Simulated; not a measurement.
# CoSbLi, r2SCANh: a self-consistent calculation at fixed positions

Program: an electronic-structure code (development build), plane waves with its own PAW datasets. The cell is a known structure type with other elements put in, then strained and with its atoms displaced. It was generated, and needn't be a real material.

## Input

Lengths are in Å, energies in eV and positions fractional. Keys for the starting density, mixing and convergence are left out.

```yaml
crystal:
  lattice:
    - [2.308866, 3.939889, 0.010614]
    - [-2.250499, 3.906191, -0.021234]
    - [0.030001, -0.005775, 4.354344]
  atoms:
    - { symbol: Co, position: [0.660018, 0.697211, 0.004276] }
    - { symbol: Sb, position: [0.660404, 0.660663, 0.498836] }
    - { symbol: Li, position: [0.96271, 0.020552, 0.511747] }
kpoints:
  mp_grid: { grid: [3, 3, 3], shift: [0, 0, 0] }
magnetization:
  spin_polarized: false
scf:
  occupations: { method: gaussian, width: 0.0307 }
hamiltonian:
  pseudopotentials: { kind: paw }
  xc: r2scanh
basis:
  ecutwfc: 500
```

## Result

The hybrid ran on the mesh above. Its free energy and density were then corrected to a 5×5×4 mesh, by adding the change that an r2SCAN run showed between the two meshes.

- Free energy: -11830.8311 eV per cell, -3943.6104 eV per atom (its zero depends on the PAW datasets)
- Valence electrons: 35
- k-points at the start of the run: 14
- Spin: not polarised

Electrons near each atom are the smooth valence density's integral over a sphere (radii in Å: Co 1.39, Sb 1.40, Li 1.40). The spheres may overlap, only waves up to 11 Å⁻¹ are summed, and the values aren't ionic charges.

| Atom | Electrons |
|---|---|
| Co 1 | 16.86 |
| Sb 2 | 13.61 |
| Li 3 | 2.68 |

Long-wave Fourier components of the smooth valence density, as its integral over the cell times exp(-iG·r), in electrons:

| h k l | d, Å | Re | Im |
|---|---|---|---|
| 0 0 1 | 4.354 | 1.11 | -0.34 |
| 1 0 0 | 3.967 | -11.4 | 21.6 |
| 1 1 0 | 3.923 | -11.4 | -20.5 |
| 0 1 0 | 3.916 | -8.34 | 22.2 |
| 1 0 1 | 2.948 | -3.45 | 3.05 |
| 0 1 -1 | 2.931 | -1.64 | 4.38 |
| 1 1 -1 | 2.918 | -5.40 | -2.47 |
| 1 0 -1 | 2.917 | -4.06 | 2.33 |
| 1 1 1 | 2.910 | -6.07 | -1.72 |
| 0 1 1 | 2.893 | -0.87 | 4.85 |
| 2 1 0 | 2.283 | 18.9 | 0.19 |
| 1 -1 0 | 2.279 | 18.7 | 3.03 |
| 1 2 0 | 2.254 | 18.3 | -2.80 |
| 0 0 2 | 2.177 | 18.0 | -0.70 |

This state isn't known to be the ground state.
